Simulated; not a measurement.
# Pr2H4, PBE: a self-consistent calculation at fixed positions

Program: an electronic-structure code (development build), plane waves with its own PAW datasets. The cell is strained, with displaced atoms. It was generated, and needn't be a real material.

## Input

Lengths are in Å, energies in eV and positions fractional. Keys for the starting density, mixing and convergence are left out.

```yaml
crystal:
  lattice:
    - [-2.889601, 5.657493, 2.86572]
    - [2.744953, -0.073716, 2.868503]
    - [2.775905, 2.824232, -0.104667]
  atoms:
    - { symbol: Pr, position: [0.001786, 0.987881, 0.014047] }
    - { symbol: Pr, position: [0.488013, 0.49832, 0.021422] }
    - { symbol: H, position: [0.126463, 0.386226, 0.245482] }
    - { symbol: H, position: [0.625681, 0.84891, 0.258971] }
    - { symbol: H, position: [0.370489, 0.099065, 0.762544] }
    - { symbol: H, position: [0.885589, 0.631566, 0.71426] }
kpoints:
  mp_grid: { grid: [3, 5, 5], shift: [0.0, 0.5, 0.5] }
magnetization:
  spin_polarized: false
scf:
  occupations: { method: fermi_dirac }
  lower_state_search: "off"
hamiltonian:
  pseudopotentials: { kind: paw }
  xc: pbe
basis:
  ecutwfc: 420
```

## Result

- Free energy: -13934.5487 eV per cell, -2322.4248 eV per atom (its zero depends on the PAW datasets)
- Energy extrapolated to zero smearing: -13934.0545 eV per cell
- Valence electrons: 30
- k-points at the start of the run: 38
- Spin: not polarised

Electrons near each atom are the smooth valence density's integral over a sphere (radii in Å: Pr 1.40, H 0.66). The spheres may overlap, only waves up to 11 Å⁻¹ are summed, and the values aren't ionic charges.

| Atom | Electrons |
|---|---|
| Pr 1 | 10.32 |
| Pr 2 | 10.32 |
| H 3 | 0.65 |
| H 4 | 0.65 |
| H 5 | 0.65 |
| H 6 | 0.64 |

Long-wave Fourier components of the smooth valence density, as the integral over the cell of the density times exp(-iG·r), in electrons:

| h k l | d, Å | Re | Im |
|---|---|---|---|
| 1 0 0 | 6.618 | 0.09 | -1.00 |
| 0 1 0 | 3.501 | -0.05 | 0.74 |
| 1 0 1 | 3.462 | -0.10 | -0.44 |
| 0 0 1 | 3.356 | 12.6 | -1.44 |
| 0 1 1 | 3.332 | 0.20 | 0.74 |
| 1 -1 0 | 3.309 | 12.5 | -0.15 |
| 2 0 0 | 3.309 | 12.6 | 0.79 |
| 1 1 1 | 3.198 | 12.2 | -0.42 |
| 1 1 0 | 2.917 | 7.84 | 0.70 |
| 2 0 1 | 2.843 | 7.49 | -0.51 |
| 1 -1 -1 | 2.795 | 7.24 | 1.31 |
| 1 0 -1 | 2.674 | -0.08 | -0.86 |
| 2 -1 0 | 2.611 | -0.07 | -0.94 |
| 2 1 1 | 2.572 | 0.04 | -0.40 |

This state isn't known to be the ground state. Spin polarisation was switched off, and a magnetic state may lie much lower.
